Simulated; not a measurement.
# Pb2Co4O8, r2SCAN: a self-consistent calculation at fixed positions

Program: an electronic-structure code (development build), plane waves with its own PAW datasets. The cell is disordered. It was generated, and needn't be a real material.

## Input

Lengths are in Å, energies in eV and positions fractional. Keys for the starting density, mixing and convergence are left out.

```yaml
crystal:
  lattice:
    - [6.927154, 0.137401, 0.33954]
    - [-1.317587, 3.930669, 0.15128]
    - [0.416284, 0.834772, 6.908602]
  atoms:
    - { symbol: Pb, position: [0.612932, 0.562273, 0.399204] }
    - { symbol: Pb, position: [0.571895, 0.075446, 0.795963] }
    - { symbol: Co, position: [0.357124, 0.998847, 0.223392] }
    - { symbol: Co, position: [0.830373, 0.765952, 0.003663] }
    - { symbol: Co, position: [0.165203, 0.022212, 0.711527] }
    - { symbol: Co, position: [0.895757, 0.189928, 0.469941] }
    - { symbol: O, position: [0.245907, 0.375402, 0.394356] }
    - { symbol: O, position: [0.479396, 0.490577, 0.984195] }
    - { symbol: O, position: [0.988518, 0.747394, 0.294835] }
    - { symbol: O, position: [0.12317, 0.631704, 0.069521] }
    - { symbol: O, position: [0.956384, 0.326418, 0.830077] }
    - { symbol: O, position: [0.13206, 0.19156, 0.023687] }
    - { symbol: O, position: [0.766111, 0.686755, 0.693486] }
    - { symbol: O, position: [0.874465, 0.257916, 0.13816] }
kpoints:
  mp_grid: { grid: [3, 5, 3], shift: [0.5, 0.0, 0.5] }
magnetization:
  spin_polarized: false
scf:
  occupations: { method: cold, width: 0.2712 }
  lower_state_search: "off"
hamiltonian:
  pseudopotentials: { kind: paw }
  xc: r2scan
basis:
  ecutwfc: 500
```

## Result

- Free energy: -48883.2496 eV per cell, -3491.6607 eV per atom (its zero depends on the PAW datasets)
- Energy extrapolated to zero smearing: -48883.2697 eV per cell
- Valence electrons: 144
- k-points at the start of the run: 23
- Spin: not polarised

Electrons near each atom are the smooth valence density's integral over a sphere (radii in Å: Pb 1.40, Co 1.39, O 0.95). The spheres may overlap, only waves up to 11 Å⁻¹ are summed, and the values aren't ionic charges.

| Atom | Electrons |
|---|---|
| Pb 1 | 11.91 |
| Pb 2 | 11.89 |
| Co 3 | 15.87 |
| Co 4 | 16.09 |
| Co 5 | 15.83 |
| Co 6 | 16.04 |
| O 7 | 5.42 |
| O 8 | 5.43 |
| O 9 | 5.38 |
| O 10 | 5.29 |
| O 11 | 5.38 |
| O 12 | 5.28 |
| O 13 | 5.52 |
| O 14 | 5.36 |

Long-wave Fourier components of the smooth valence density, as its integral over the cell times exp(-iG·r), in electrons:

| h k l | d, Å | Re | Im |
|---|---|---|---|
| 0 0 1 | 6.825 | 7.53 | -4.79 |
| 1 0 0 | 6.542 | 16.4 | 7.55 |
| 1 0 1 | 5.145 | -5.13 | 2.32 |
| 1 0 -1 | 4.390 | 6.19 | -5.43 |
| 1 -1 0 | 3.944 | 14.4 | -11.8 |
| 0 1 0 | 3.902 | 19.1 | -6.32 |
| 0 1 1 | 3.671 | 5.36 | 26.1 |
| 1 -1 -1 | 3.538 | 0.35 | -17.2 |
| 0 0 2 | 3.413 | -1.02 | 5.84 |
| 1 -1 1 | 3.304 | 0.81 | -2.75 |
| 2 0 0 | 3.271 | -3.24 | 11.1 |
| 1 0 2 | 3.243 | 3.66 | 16.8 |
| 0 1 -1 | 3.161 | -4.45 | 6.07 |
| 2 0 1 | 3.150 | 26.5 | 2.93 |

This state isn't known to be the ground state.
